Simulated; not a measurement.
# Pb, r2SCAN: a self-consistent calculation at fixed positions

Program: an electronic-structure code (development build), plane waves with its own PAW datasets. The cell is a known structure type with other elements put in, then strained and with its atoms displaced. It was generated, and needn't be a real material.

## Input

Lengths are in Å, energies in eV and positions fractional. Keys for the starting density, mixing and convergence are left out.

```yaml
crystal:
  lattice:
    - [-1.997057, 2.10382, 2.029717]
    - [2.020404, -2.052651, 2.001895]
    - [1.965114, 2.020707, -1.978548]
  atoms:
    - { symbol: Pb, position: [0.094101, 0.019694, 0.061631] }
kpoints:
  mp_grid: { grid: [6, 6, 6], shift: [0.0, 0.0, 0.5] }
magnetization:
  spin_polarized: false
scf:
  occupations: { method: fermi_dirac }
  lower_state_search: "off"
hamiltonian:
  pseudopotentials: { kind: paw }
  xc: r2scan
basis:
  ecutwfc: 500
```

## Result

- Free energy: -11920.8015 eV per cell, -11920.8015 eV per atom (its zero depends on the PAW datasets)
- Energy extrapolated to zero smearing: -11920.7909 eV per cell
- Valence electrons: 14
- k-points at the start of the run: 108
- Spin: not polarised

Electrons near each atom are the smooth valence density's integral over a sphere (radii in Å: Pb 1.40). The spheres may overlap, only waves up to 11 Å⁻¹ are summed, and the values aren't ionic charges.

| Atom | Electrons |
|---|---|
| Pb 1 | 11.93 |

Long-wave Fourier components of the smooth valence density, as its integral over the cell times exp(-iG·r), in electrons:

| h k l | d, Å | Re | Im |
|---|---|---|---|
| 1 0 0 | 2.919 | 6.01 | -4.04 |
| 1 -1 0 | 2.889 | 6.40 | -3.23 |
| 0 1 0 | 2.851 | 7.00 | -0.87 |
| 0 1 -1 | 2.846 | 6.80 | 1.83 |
| 0 0 1 | 2.843 | 6.50 | -2.65 |
| 1 0 -1 | 2.817 | 6.82 | -1.41 |
| 1 -1 1 | 2.062 | 2.95 | -3.39 |
| 1 1 -1 | 2.015 | 4.10 | -1.39 |
| 1 -1 -1 | 1.992 | 4.23 | -0.34 |
| 2 -1 0 | 1.687 | 1.50 | -2.66 |
| 1 0 1 | 1.676 | 1.68 | -2.49 |
| 1 -2 1 | 1.665 | 2.21 | -1.98 |
| 1 1 0 | 1.665 | 2.23 | -1.94 |
| 2 0 -1 | 1.660 | 2.06 | -2.10 |

This state isn't known to be the ground state.
